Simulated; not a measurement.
# Tb2Sb2, r2SCAN: a self-consistent calculation at fixed positions

Program: an electronic-structure code (development build), plane waves with its own PAW datasets. The cell is a slab in vacuum. It was generated, and needn't be a real material.

## Input

Lengths are in Å, energies in eV and positions fractional. Keys for the starting density, mixing and convergence are left out.

```yaml
crystal:
  lattice:
    - [4.350537, 0.0, 0.0]
    - [2.13639, -3.735403, 0.0]
    - [0.0, 0.0, 19.981948]
  atoms:
    - { symbol: Tb, position: [0.73904, 0.735218, 0.139451] }
    - { symbol: Tb, position: [0.080154, 0.993569, 0.307323] }
    - { symbol: Sb, position: [0.093506, 0.069228, 0.047621] }
    - { symbol: Sb, position: [0.423058, 0.404416, 0.221688] }
kpoints:
  mp_grid: { grid: [5, 5, 1], shift: [0.0, 0.5, 0.0] }
magnetization:
  spin_polarized: false
scf:
  occupations: { method: fermi_dirac }
  lower_state_search: standard
hamiltonian:
  pseudopotentials: { kind: paw }
  xc: r2scan
basis:
  ecutwfc: 500
```

## Result

- Free energy: -32902.2247 eV per cell, -8225.5562 eV per atom (its zero depends on the PAW datasets)
- Valence electrons: 68
- Spin: not polarised

Electrons near each atom are the smooth valence density's integral over a sphere (radii in Å: Tb 1.40, Sb 1.40). The spheres may overlap, only waves up to 11 Å⁻¹ are summed, and the values aren't ionic charges.

| Atom | Electrons |
|---|---|
| Tb 1 | 16.83 |
| Tb 2 | 16.80 |
| Sb 3 | 13.03 |
| Sb 4 | 13.43 |

Long-wave Fourier components of the smooth valence density, as its integral over the cell times exp(-iG·r), in electrons:

| h k l | d, Å | Re | Im |
|---|---|---|---|
| 0 0 1 | 19.982 | 22.2 | -50.8 |
| 0 0 2 | 9.991 | -18.3 | -18.8 |
| 0 0 3 | 6.661 | 1.60 | 0.93 |
| 0 0 4 | 4.995 | 1.49 | -13.1 |
| 0 0 5 | 3.996 | -8.94 | -1.56 |
| 1 0 0 | 3.776 | 10.1 | -3.81 |
| 1 1 0 | 3.743 | 9.15 | -7.68 |
| 0 1 0 | 3.735 | 12.8 | 3.48 |
| 1 0 1 | 3.711 | -0.37 | 0.82 |
| 1 0 -1 | 3.711 | 4.28 | 8.00 |
| 1 1 1 | 3.679 | -7.21 | -13.6 |
| 1 1 -1 | 3.679 | -5.81 | 1.37 |
| 0 1 1 | 3.672 | 5.56 | -2.64 |
| 0 1 -1 | 3.672 | -1.50 | 8.81 |

This state isn't known to be the ground state.
